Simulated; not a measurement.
# Tl, HSE06: a self-consistent calculation at fixed positions

Program: an electronic-structure code (development build), plane waves with its own PAW datasets. The system is an isolated atom, molecule or cluster in a periodic box.

## Input

Lengths are in Å, energies in eV and positions fractional. Keys for the starting density, mixing and convergence are left out.

```yaml
crystal:
  lattice:
    - [7.77527, 0.0, 0.0]
    - [0.0, 7.213449, 0.0]
    - [0.0, 0.0, 7.68253]
  atoms:
    - { symbol: Tl, position: [0.5, 0.5, 0.5], spin: 1.0 }
kpoints:
  mp_grid: { grid: [1, 1, 1], shift: [0, 0, 0] }
magnetization:
  spin_polarized: true
scf:
  occupations: { method: fermi_dirac }
hamiltonian:
  pseudopotentials: { kind: paw }
  xc: hse06
basis:
  ecutwfc: 420
```

## Result

- Free energy: -11445.6085 eV per cell, -11445.6085 eV per atom (its zero depends on the PAW datasets)
- Energy extrapolated to zero smearing: -11445.6023 eV per cell
- Valence electrons: 13
- k-points at the start of the run: 1
- Spin: collinear
- Total spin moment of the cell: about 1.0 μB

Electrons near each atom are the smooth valence density's integral over a sphere (radii in Å: Tl 1.40). The spheres may overlap, only waves up to 11 Å⁻¹ are summed, and the values aren't ionic charges. The spin moments are the program's own, from other spheres that don't overlap.

| Atom | Electrons | Spin moment, μB |
|---|---|---|
| Tl 1 | 11.15 | 0.94 |

Long-wave Fourier components of the smooth valence density, as its integral over the cell times exp(-iG·r), in electrons:

| h k l | d, Å | Re | Im |
|---|---|---|---|
| 1 0 0 | 7.775 | -11.5 | 0.00 |
| 0 0 1 | 7.683 | -11.5 | 0.00 |
| 0 1 0 | 7.213 | -11.5 | 0.00 |
| 1 0 1 | 5.465 | 10.7 | 0.00 |
| 1 0 -1 | 5.465 | 10.0 | 0.00 |
| 1 1 0 | 5.288 | 10.3 | 0.00 |
| 1 -1 0 | 5.288 | 10.3 | 0.00 |
| 0 1 1 | 5.259 | 10.3 | 0.00 |
| 0 1 -1 | 5.259 | 10.3 | 0.00 |
| 1 1 1 | 4.356 | -9.56 | 0.00 |
| 1 1 -1 | 4.356 | -9.14 | 0.00 |
| 1 -1 1 | 4.356 | -9.56 | 0.00 |
| 1 -1 -1 | 4.356 | -9.14 | 0.00 |
| 2 0 0 | 3.888 | 8.49 | 0.00 |

This state isn't known to be the ground state.
